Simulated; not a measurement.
# Sn3NiSr, r2SCAN0: a self-consistent calculation at fixed positions

Program: an electronic-structure code (development build), plane waves with its own PAW datasets. The cell is strained, with displaced atoms. It was generated, and needn't be a real material.

## Input

Lengths are in Å, energies in eV and positions fractional. Keys for the starting density, mixing and convergence are left out.

```yaml
crystal:
  lattice:
    - [0.071065, 4.927068, 0.02326]
    - [4.67322, 0.071065, -0.117474]
    - [2.506965, 2.472372, -5.549566]
  atoms:
    - { symbol: Sn, position: [0.759114, 0.251316, 0.498086] }
    - { symbol: Sn, position: [0.252212, 0.74112, 0.50436] }
    - { symbol: Sn, position: [0.431904, 0.432184, 0.141204] }
    - { symbol: Ni, position: [0.666558, 0.648161, 0.683548] }
    - { symbol: Sr, position: [0.008708, 0.987144, 0.001512] }
kpoints:
  mp_grid: { grid: [3, 3, 2], shift: [0, 0, 0] }
magnetization:
  spin_polarized: false
scf:
  occupations: { method: fermi_dirac }
hamiltonian:
  pseudopotentials: { kind: paw }
  xc: r2scan0
basis:
  ecutwfc: 500
```

## Result

The hybrid ran on the mesh above. Its free energy and density were then corrected to a 4×4×4 mesh, by adding the change that an r2SCAN run showed between the two meshes.

- Free energy: -27514.7567 eV per cell, -5502.9513 eV per atom (its zero depends on the PAW datasets)
- Valence electrons: 70
- k-points at the start of the run: 10
- Spin: not polarised

Electrons near each atom are the smooth valence density's integral over a sphere (radii in Å: Sn 1.40, Ni 1.38, Sr 1.40). The spheres may overlap, only waves up to 11 Å⁻¹ are summed, and the values aren't ionic charges.

| Atom | Electrons |
|---|---|
| Sn 1 | 12.28 |
| Sn 2 | 12.24 |
| Sn 3 | 12.29 |
| Ni 4 | 17.76 |
| Sr 5 | 7.99 |

Long-wave Fourier components of the smooth valence density, as the integral over the cell of the density times exp(-iG·r), in electrons:

| h k l | d, Å | Re | Im |
|---|---|---|---|
| 0 0 1 | 5.497 | -15.1 | 6.19 |
| 1 0 0 | 4.513 | -10.6 | 8.98 |
| 1 0 1 | 4.477 | -12.4 | -8.55 |
| 0 1 1 | 4.375 | -10.5 | -8.59 |
| 0 1 0 | 4.221 | -13.2 | 8.76 |
| 1 1 1 | 3.440 | 10.7 | 0.30 |
| 1 -1 0 | 3.338 | 10.4 | -1.28 |
| 1 0 -1 | 2.955 | 15.3 | -6.51 |
| 1 1 2 | 2.955 | 19.8 | 5.59 |
| 0 1 2 | 2.955 | 16.4 | 6.85 |
| 1 0 2 | 2.925 | 15.6 | 4.62 |
| 1 -1 -1 | 2.909 | 18.3 | -6.88 |
| 1 1 0 | 2.878 | 19.8 | -6.49 |
| 0 1 -1 | 2.815 | 16.0 | -4.13 |

This state isn't known to be the ground state. Spin polarisation was switched off, and a magnetic state may lie much lower.
